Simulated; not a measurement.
# ReCr, PBEsol: a self-consistent calculation at fixed positions

Program: an electronic-structure code (development build), plane waves with its own PAW datasets. The cell is a known structure type with other elements put in, then strained and with its atoms displaced. It was generated, and needn't be a real material.

## Input

Lengths are in Å, energies in eV and positions fractional. Keys for the starting density, mixing and convergence are left out.

```yaml
crystal:
  lattice:
    - [3.090409, -0.006303, 0.036764]
    - [-0.006303, 3.119228, -0.019186]
    - [0.036764, -0.019186, 3.073004]
  atoms:
    - { symbol: Re, position: [0.954739, 0.004452, 0.981369] }
    - { symbol: Cr, position: [0.496044, 0.503242, 0.485341] }
kpoints:
  mp_grid: { grid: [6, 6, 6], shift: [0.5, 0.5, 0.5] }
magnetization:
  spin_polarized: false
scf:
  occupations: { method: methfessel_paxton, width: 0.0262 }
  lower_state_search: "off"
hamiltonian:
  pseudopotentials: { kind: paw }
  xc: pbesol
basis:
  ecutwfc: 420
```

## Result

- Free energy: -14085.8602 eV per cell, -7042.9301 eV per atom (its zero depends on the PAW datasets)
- Energy extrapolated to zero smearing: -14085.8601 eV per cell
- Valence electrons: 29
- k-points at the start of the run: 108
- Spin: not polarised

Electrons near each atom are the smooth valence density's integral over a sphere (radii in Å: Re 1.40, Cr 1.40). The spheres may overlap, only waves up to 11 Å⁻¹ are summed, and the values aren't ionic charges.

| Atom | Electrons |
|---|---|
| Re 1 | 13.61 |
| Cr 2 | 13.67 |

Long-wave Fourier components of the smooth valence density, as its integral over the cell times exp(-iG·r), in electrons:

| h k l | d, Å | Re | Im |
|---|---|---|---|
| 0 1 0 | 3.119 | -1.08 | -0.04 |
| 1 0 0 | 3.090 | -1.45 | 2.18 |
| 0 0 1 | 3.072 | -1.14 | 0.11 |
| 1 0 1 | 2.205 | 12.1 | 2.93 |
| 0 1 -1 | 2.202 | 12.4 | -1.58 |
| 1 -1 0 | 2.199 | 12.3 | 1.96 |
| 1 1 0 | 2.191 | 12.3 | 1.37 |
| 0 1 1 | 2.175 | 12.3 | 0.97 |
| 1 0 -1 | 2.153 | 12.1 | 0.38 |
| 1 -1 1 | 1.810 | -2.39 | 0.74 |
| 1 1 1 | 1.791 | -2.34 | 0.76 |
| 1 1 -1 | 1.777 | -2.13 | 0.99 |
| 1 -1 -1 | 1.767 | -2.18 | 0.93 |
| 0 2 0 | 1.560 | 7.19 | -0.33 |

This state isn't known to be the ground state.
